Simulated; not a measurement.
# Yb2Br4, PBE: a self-consistent calculation at fixed positions

Program: an electronic-structure code (development build), plane waves with its own PAW datasets. The cell is strained, with displaced atoms. It was generated, and needn't be a real material.

## Input

Lengths are in Å, energies in eV and positions fractional. Keys for the starting density, mixing and convergence are left out.

```yaml
crystal:
  lattice:
    - [6.779326, -0.135163, 0.218983]
    - [-0.141279, 6.944489, -0.212857]
    - [0.144337, -0.134226, 4.606384]
  atoms:
    - { symbol: Yb, position: [0.049294, 0.011119, 0.94564] }
    - { symbol: Yb, position: [0.503203, 0.464616, 0.403445] }
    - { symbol: Br, position: [0.279518, 0.33009, 0.966383] }
    - { symbol: Br, position: [0.765956, 0.646685, 0.921924] }
    - { symbol: Br, position: [0.775308, 0.226662, 0.570216] }
    - { symbol: Br, position: [0.273208, 0.800889, 0.521243] }
kpoints:
  mp_grid: { grid: [3, 3, 4], shift: [0.0, 0.5, 0.5] }
magnetization:
  spin_polarized: true
scf:
  occupations: { method: fermi_dirac }
hamiltonian:
  pseudopotentials: { kind: paw }
  xc: pbe
basis:
  ecutwfc: 420
```

## Result

- Free energy: -38732.9447 eV per cell, -6455.4908 eV per atom (its zero depends on the PAW datasets)
- Energy extrapolated to zero smearing: -38732.9288 eV per cell
- Valence electrons: 76
- k-points at the start of the run: 18
- Spin: collinear, with every site's spin moment under 0.01 μB

Electrons near each atom are the smooth valence density's integral over a sphere (radii in Å: Yb 1.40, Br 1.40). The spheres may overlap, only waves up to 11 Å⁻¹ are summed, and the values aren't ionic charges.

| Atom | Electrons |
|---|---|
| Yb 1 | 22.03 |
| Yb 2 | 22.07 |
| Br 3 | 6.21 |
| Br 4 | 6.09 |
| Br 5 | 6.12 |
| Br 6 | 6.12 |

Long-wave Fourier components of the smooth valence density, as the integral over the cell of the density times exp(-iG·r), in electrons:

| h k l | d, Å | Re | Im |
|---|---|---|---|
| 0 1 0 | 6.932 | -3.32 | -6.97 |
| 1 0 0 | 6.766 | -1.49 | -6.00 |
| 1 -1 0 | 4.935 | 37.8 | -10.9 |
| 1 1 0 | 4.753 | 39.4 | -5.15 |
| 0 0 1 | 4.593 | 2.21 | 1.45 |
| 0 1 -1 | 3.935 | 28.0 | -14.3 |
| 1 0 1 | 3.914 | 31.6 | 11.2 |
| 0 1 1 | 3.731 | 24.7 | 16.7 |
| 1 0 -1 | 3.696 | 31.2 | -22.1 |
| 1 -1 1 | 3.517 | 14.5 | -6.02 |
| 0 2 0 | 3.466 | 24.3 | 5.87 |
| 2 0 0 | 3.383 | 18.5 | -6.91 |
| 1 1 1 | 3.309 | -5.30 | -11.2 |
| 1 1 -1 | 3.297 | -14.8 | -2.59 |

This state isn't known to be the ground state.
